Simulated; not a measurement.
# S6P2Tl2, PBE: a self-consistent calculation at fixed positions

Program: an electronic-structure code (development build), plane waves with its own PAW datasets. The cell is strained, with displaced atoms. It was generated, and needn't be a real material.

## Input

Lengths are in Å, energies in eV and positions fractional. Keys for the starting density, mixing and convergence are left out.

```yaml
crystal:
  lattice:
    - [-0.120467, 6.970548, 0.055528]
    - [4.073584, -3.518264, 4.511024]
    - [3.843307, 3.379619, -4.414449]
  atoms:
    - { symbol: S, position: [0.504584, 0.304008, 0.299244] }
    - { symbol: S, position: [0.511563, 0.700083, 0.694381] }
    - { symbol: P, position: [0.338585, 0.335938, 0.655028] }
    - { symbol: P, position: [0.663252, 0.662776, 0.337599] }
    - { symbol: Tl, position: [0.995935, 0.737552, 0.743301] }
    - { symbol: Tl, position: [0.00978, 0.265106, 0.258324] }
    - { symbol: S, position: [0.46316, 0.227461, 0.776693] }
    - { symbol: S, position: [0.971058, 0.21664, 0.777084] }
    - { symbol: S, position: [0.528112, 0.770139, 0.224451] }
    - { symbol: S, position: [0.029541, 0.775512, 0.216691] }
kpoints:
  mp_grid: { grid: [3, 3, 3], shift: [0.5, 0.5, 0.0] }
magnetization:
  spin_polarized: false
scf:
  occupations: { method: fermi_dirac }
  lower_state_search: "off"
hamiltonian:
  pseudopotentials: { kind: paw }
  xc: pbe
basis:
  ecutwfc: 420
```

## Result

- Free energy: -29815.1158 eV per cell, -2981.5116 eV per atom (its zero depends on the PAW datasets)
- Energy extrapolated to zero smearing: -29815.1157 eV per cell
- Valence electrons: 72
- k-points at the start of the run: 14
- Spin: not polarised

Electrons near each atom are the smooth valence density's integral over a sphere (radii in Å: S 1.32, P 1.39, Tl 1.40). The spheres may overlap, only waves up to 11 Å⁻¹ are summed, and the values aren't ionic charges.

| Atom | Electrons |
|---|---|
| S 1 | 5.50 |
| S 2 | 5.47 |
| P 3 | 5.55 |
| P 4 | 5.56 |
| Tl 5 | 11.12 |
| Tl 6 | 11.12 |
| S 7 | 5.48 |
| S 8 | 5.35 |
| S 9 | 5.46 |
| S 10 | 5.36 |

Long-wave Fourier components of the smooth valence density, as the integral over the cell of the density times exp(-iG·r), in electrons:

| h k l | d, Å | Re | Im |
|---|---|---|---|
| 0 1 0 | 6.010 | -5.75 | 0.10 |
| 0 0 1 | 5.864 | -4.73 | -0.11 |
| 1 0 0 | 5.549 | 8.01 | -0.15 |
| 1 -1 1 | 5.460 | 7.99 | 0.02 |
| 1 -1 0 | 5.322 | 9.88 | -0.17 |
| 1 0 1 | 5.140 | 8.12 | 0.07 |
| 0 1 -1 | 4.489 | 8.69 | -0.41 |
| 0 1 1 | 3.956 | -3.01 | 0.69 |
| 2 -1 1 | 3.483 | 13.1 | -1.14 |
| 1 -2 1 | 3.438 | -1.99 | 0.06 |
| 1 1 0 | 3.430 | -1.93 | -0.10 |
| 1 0 -1 | 3.425 | 0.32 | -0.23 |
| 1 -1 2 | 3.334 | -1.37 | -0.04 |
| 1 -2 0 | 3.270 | -12.1 | 0.31 |

This state isn't known to be the ground state.
